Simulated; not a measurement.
# Ni4Tm4Pb2, PBE: a self-consistent calculation at fixed positions

Program: an electronic-structure code (development build), plane waves with its own PAW datasets. The cell is a known structure type with other elements put in, then strained and with its atoms displaced. It was generated, and needn't be a real material.

## Input

Lengths are in Å, energies in eV and positions fractional. Keys for the starting density, mixing and convergence are left out.

```yaml
crystal:
  lattice:
    - [7.444248, 0.018064, 0.386889]
    - [0.018064, 7.48245, 0.015419]
    - [0.195749, 0.007802, 3.726724]
  atoms:
    - { symbol: Ni, position: [0.389821, 0.883847, 0.021009] }
    - { symbol: Ni, position: [0.118038, 0.393887, 0.021712] }
    - { symbol: Ni, position: [0.637422, 0.120741, 0.973777] }
    - { symbol: Ni, position: [0.905259, 0.628295, 0.969233] }
    - { symbol: Tm, position: [0.167227, 0.657368, 0.512311] }
    - { symbol: Tm, position: [0.32901, 0.182965, 0.498892] }
    - { symbol: Tm, position: [0.810158, 0.328033, 0.483279] }
    - { symbol: Tm, position: [0.656255, 0.826156, 0.508197] }
    - { symbol: Pb, position: [0.005077, 0.009896, 0.984922] }
    - { symbol: Pb, position: [0.485192, 0.500358, 0.023503] }
kpoints:
  mp_grid: { grid: [3, 3, 5], shift: [0.5, 0.0, 0.0] }
magnetization:
  spin_polarized: false
scf:
  occupations: { method: fermi_dirac }
  lower_state_search: "off"
hamiltonian:
  pseudopotentials: { kind: paw }
  xc: pbe
basis:
  ecutwfc: 420
```

## Result

- Free energy: -98820.0578 eV per cell, -9882.0058 eV per atom (its zero depends on the PAW datasets)
- Energy extrapolated to zero smearing: -98819.2745 eV per cell
- Valence electrons: 192
- k-points at the start of the run: 23
- Spin: not polarised

Electrons near each atom are the smooth valence density's integral over a sphere (radii in Å: Ni 1.38, Tm 1.40, Pb 1.40). The spheres may overlap, only waves up to 11 Å⁻¹ are summed, and the values aren't ionic charges.

| Atom | Electrons |
|---|---|
| Ni 1 | 17.55 |
| Ni 2 | 17.64 |
| Ni 3 | 17.57 |
| Ni 4 | 17.61 |
| Tm 5 | 21.02 |
| Tm 6 | 20.91 |
| Tm 7 | 20.95 |
| Tm 8 | 20.92 |
| Pb 9 | 12.08 |
| Pb 10 | 12.17 |

Long-wave Fourier components of the smooth valence density, as its integral over the cell times exp(-iG·r), in electrons:

| h k l | d, Å | Re | Im |
|---|---|---|---|
| 0 1 0 | 7.482 | -3.38 | -0.87 |
| 1 0 0 | 7.414 | -0.99 | -1.15 |
| 1 1 0 | 5.278 | -29.4 | 6.66 |
| 1 -1 0 | 5.255 | -33.7 | 4.38 |
| 0 2 0 | 3.741 | -15.1 | -1.95 |
| 0 0 1 | 3.712 | 6.94 | 1.15 |
| 2 0 0 | 3.707 | -12.6 | -4.61 |
| 1 0 1 | 3.467 | 0.89 | 1.18 |
| 1 2 0 | 3.346 | -7.08 | -13.7 |
| 1 -2 0 | 3.334 | 15.4 | 3.20 |
| 0 1 1 | 3.330 | -1.30 | 4.21 |
| 2 1 0 | 3.328 | 10.6 | 13.5 |
| 0 1 -1 | 3.320 | 6.21 | -0.61 |
| 2 -1 0 | 3.316 | -11.5 | -10.9 |

This state isn't known to be the ground state.
